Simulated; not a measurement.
# Br2Hf2S2, a composed functional: a self-consistent calculation at fixed positions

Program: an electronic-structure code (development build), plane waves with its own PAW datasets. The cell is a known structure type with other elements put in, then strained and with its atoms displaced. It was generated, and needn't be a real material.

## Input

Lengths are in Å, energies in eV and positions fractional. Keys for the starting density, mixing and convergence are left out.

```yaml
crystal:
  lattice:
    - [3.857618, 3.7e-05, 8.7e-05]
    - [3.7e-05, 3.857839, -5.6e-05]
    - [0.000192, -0.000124, 8.484716]
  atoms:
    - { symbol: Br, position: [0.002301, 0.975454, 0.96132] }
    - { symbol: Br, position: [0.569006, 0.514583, 0.980101] }
    - { symbol: Hf, position: [0.964728, 0.508255, 0.268708] }
    - { symbol: Hf, position: [0.519399, 0.958593, 0.743441] }
    - { symbol: S, position: [0.942788, 0.486773, 0.658407] }
    - { symbol: S, position: [0.49755, 0.066762, 0.377342] }
kpoints:
  mp_grid: { grid: [5, 5, 2], shift: [0.0, 0.0, 0.5] }
magnetization:
  spin_polarized: false
scf:
  occupations: { method: fermi_dirac }
  lower_state_search: "off"
hamiltonian:
  pseudopotentials: { kind: paw }
  xc: { exchange: r2scan, correlation: pbe }
basis:
  ecutwfc: 500
```

## Result

- Free energy: -38860.0283 eV per cell, -6476.6714 eV per atom (its zero depends on the PAW datasets)
- Energy extrapolated to zero smearing: -38859.9482 eV per cell
- Valence electrons: 78
- k-points at the start of the run: 25
- Spin: not polarised

Electrons near each atom are the smooth valence density's integral over a sphere (radii in Å: Br 1.40, Hf 1.40, S 1.32). The spheres may overlap, only waves up to 11 Å⁻¹ are summed, and the values aren't ionic charges.

| Atom | Electrons |
|---|---|
| Br 1 | 6.53 |
| Br 2 | 6.50 |
| Hf 3 | 23.60 |
| Hf 4 | 23.83 |
| S 5 | 5.41 |
| S 6 | 5.31 |

Long-wave Fourier components of the smooth valence density, as its integral over the cell times exp(-iG·r), in electrons:

| h k l | d, Å | Re | Im |
|---|---|---|---|
| 0 0 1 | 8.485 | 1.55 | 3.22 |
| 0 0 2 | 4.242 | -33.8 | 6.78 |
| 0 1 0 | 3.858 | -0.97 | 5.27 |
| 1 0 0 | 3.858 | -0.20 | 9.75 |
| 0 1 -1 | 3.512 | 5.90 | -30.8 |
| 0 1 1 | 3.512 | -3.85 | 34.3 |
| 1 0 1 | 3.512 | 0.13 | -31.5 |
| 1 0 -1 | 3.512 | -1.06 | 31.8 |
| 0 1 -2 | 2.854 | 0.12 | -4.40 |
| 1 0 2 | 2.854 | -0.37 | -3.72 |
| 0 1 2 | 2.854 | 1.62 | -4.69 |
| 1 0 -2 | 2.854 | -0.20 | -6.38 |
| 0 0 3 | 2.828 | 16.0 | 0.49 |
| 1 1 0 | 2.728 | -31.5 | -5.96 |

This state isn't known to be the ground state.
